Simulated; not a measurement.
# Mg2Bi2Yb, PBE: a self-consistent calculation at fixed positions

Program: an electronic-structure code (development build), plane waves with its own PAW datasets. The cell is a crystal's, with a point defect. It was generated, and needn't be a real material.

## Input

Lengths are in Å, energies in eV and positions fractional. Keys for the starting density, mixing and convergence are left out.

```yaml
crystal:
  lattice:
    - [2.209715, 3.875128, 0.150612]
    - [-2.326255, 3.942412, -0.024965]
    - [0.284044, 0.117358, 7.631126]
  atoms:
    - { symbol: Mg, position: [0.97013, 0.030776, 0.991882] }
    - { symbol: Bi, position: [0.68931, 0.660279, 0.26114] }
    - { symbol: Bi, position: [0.347834, 0.308445, 0.757329] }
    - { symbol: Mg, position: [0.687001, 0.679133, 0.651438] }
    - { symbol: Yb, position: [0.310315, 0.344153, 0.39041] }
kpoints:
  mp_grid: { grid: [5, 5, 3], shift: [0.5, 0.0, 0.5] }
magnetization:
  spin_polarized: false
scf:
  occupations: { method: fermi_dirac }
  lower_state_search: "off"
hamiltonian:
  pseudopotentials: { kind: paw }
  xc: pbe
basis:
  ecutwfc: 420
```

## Result

- Free energy: -42435.7179 eV per cell, -8487.1436 eV per atom (its zero depends on the PAW datasets)
- Energy extrapolated to zero smearing: -42435.6722 eV per cell
- Valence electrons: 74
- k-points at the start of the run: 38
- Spin: not polarised

Electrons near each atom are the smooth valence density's integral over a sphere (radii in Å: Mg 1.40, Bi 1.40, Yb 1.40). The spheres may overlap, only waves up to 11 Å⁻¹ are summed, and the values aren't ionic charges.

| Atom | Electrons |
|---|---|
| Mg 1 | 8.68 |
| Bi 2 | 13.20 |
| Bi 3 | 13.17 |
| Mg 4 | 9.12 |
| Yb 5 | 22.33 |

Long-wave Fourier components of the smooth valence density, as its integral over the cell times exp(-iG·r), in electrons:

| h k l | d, Å | Re | Im |
|---|---|---|---|
| 0 0 1 | 7.611 | -13.7 | -6.19 |
| 0 1 0 | 3.970 | -15.4 | -11.0 |
| 1 1 0 | 3.906 | -19.6 | 9.78 |
| 1 0 0 | 3.863 | -11.8 | -7.57 |
| 0 0 2 | 3.806 | -11.0 | 13.9 |
| 0 1 -1 | 3.595 | 15.5 | -0.60 |
| 1 0 1 | 3.564 | 14.2 | 9.55 |
| 1 1 1 | 3.523 | 17.1 | -4.34 |
| 0 1 1 | 3.450 | 18.5 | 10.7 |
| 1 1 -1 | 3.429 | 19.3 | -10.1 |
| 1 0 -1 | 3.336 | 14.3 | 8.69 |
| 1 0 2 | 2.829 | 33.3 | -7.74 |
| 0 1 -2 | 2.819 | -6.24 | 0.77 |
| 1 1 2 | 2.772 | -2.56 | -0.70 |

This state isn't known to be the ground state.
